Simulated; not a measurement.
# Sr2S2Cu2F2, PBE +U with spin-orbit coupling: a self-consistent calculation at fixed positions

Program: an electronic-structure code (development build), plane waves with its own PAW datasets. The cell matches entry 1528746 of the Crystallography Open Database, at 0.977 times its volume per atom.

## Input

Lengths are in Å, energies in eV and positions fractional. Keys for the starting density, mixing and convergence are left out.

```yaml
crystal:
  lattice:
    - [3.925448, 0.0, 0.0]
    - [0.0, 3.925448, 0.0]
    - [0.0, 0.0, 8.59212695]
  atoms:
    - { symbol: Sr, position: [0.25, 0.25, 0.1677] }
    - { symbol: Sr, position: [0.75, 0.75, 0.8323] }
    - { symbol: S, position: [0.25, 0.25, 0.6648] }
    - { symbol: S, position: [0.75, 0.75, 0.3352] }
    - { symbol: Cu, position: [0.25, 0.75, 0.0], spin: 1, spin_axis: [0.0, 0.0, 1.0] }
    - { symbol: Cu, position: [0.75, 0.25, 0.0], spin: 1, spin_axis: [0.0, 0.0, 1.0] }
    - { symbol: F, position: [0.25, 0.75, 0.5] }
    - { symbol: F, position: [0.75, 0.25, 0.5] }
kpoints:
  mp_grid: { grid: [5, 5, 2], shift: [0.0, 0.0, 0.5] }
magnetization:
  noncollinear: true
  spin_orbit: true
scf:
  occupations: { method: fermi_dirac }
hamiltonian:
  pseudopotentials: { kind: paw_fr }
  xc: pbe
  hubbard:
    projectors: all-electron-ortho-atomic
    sites: [{ species: Cu, l: d, u_eff: 6.58 }]
basis:
  ecutwfc: 420
```

## Result

- Free energy: -23751.5101 eV per cell, -2968.9388 eV per atom (its zero depends on the PAW datasets)
- Energy extrapolated to zero smearing: -23751.3923 eV per cell
- Valence electrons: 84
- k-points at the start of the run: 6
- Spin: spinor wavefunctions
- Total spin moment of the cell: about (0.0, 0.0, 2.9) μB

Electrons near each atom are the smooth valence density's integral over a sphere (radii in Å: Sr 1.40, S 1.32, Cu 1.40, F 0.96). The spheres may overlap, only waves up to 11 Å⁻¹ are summed, and the values aren't ionic charges. The spin moments are the program's own, under a smooth weight round each atom that overlaps its neighbours', so an atom can show some of a neighbour's spin and they needn't add up to the total.

| Atom | Electrons | Spin moment (x, y, z), μB |
|---|---|---|
| Sr 1 | 8.43 | 0.00, 0.00, 0.05 |
| Sr 2 | 8.43 | 0.00, 0.00, 0.05 |
| S 3 | 4.94 | 0.00, 0.00, 0.66 |
| S 4 | 4.94 | 0.00, 0.00, 0.66 |
| Cu 5 | 18.89 | 0.00, 0.00, 0.06 |
| Cu 6 | 18.89 | 0.00, 0.00, 0.06 |
| F 7 | 6.54 | 0.00, 0.00, 0.40 |
| F 8 | 6.54 | 0.00, 0.00, 0.40 |

Eigenvalues of the Hubbard occupation matrices (spin and orbital together):

- Cu 5 3d: 0.98 0.99 0.99 0.99 0.99 0.99 0.99 0.99 0.99 0.99
- Cu 6 3d: 0.98 0.99 0.99 0.99 0.99 0.99 0.99 0.99 0.99 0.99

Long-wave Fourier components of the smooth valence density, as its integral over the cell times exp(-iG·r), in electrons:

| h k l | d, Å | Re | Im |
|---|---|---|---|
| 0 0 1 | 8.592 | 26.2 | 0.00 |
| 0 0 2 | 4.296 | 35.0 | 0.00 |
| 0 1 1 | 3.571 | -3.93 | 0.00 |
| 0 1 -1 | 3.571 | 3.93 | 0.00 |
| 1 0 1 | 3.571 | -3.93 | 0.00 |
| 1 0 -1 | 3.571 | 3.93 | 0.00 |
| 0 1 2 | 2.898 | -11.7 | 0.00 |
| 0 1 -2 | 2.898 | 11.7 | 0.00 |
| 1 0 2 | 2.898 | -11.7 | 0.00 |
| 1 0 -2 | 2.898 | 11.7 | 0.00 |
| 0 0 3 | 2.864 | 13.9 | 0.00 |
| 1 1 0 | 2.776 | 25.8 | 0.00 |
| 1 -1 0 | 2.776 | -25.8 | 0.00 |
| 1 1 1 | 2.641 | 15.3 | 0.00 |

This state isn't known to be the ground state.
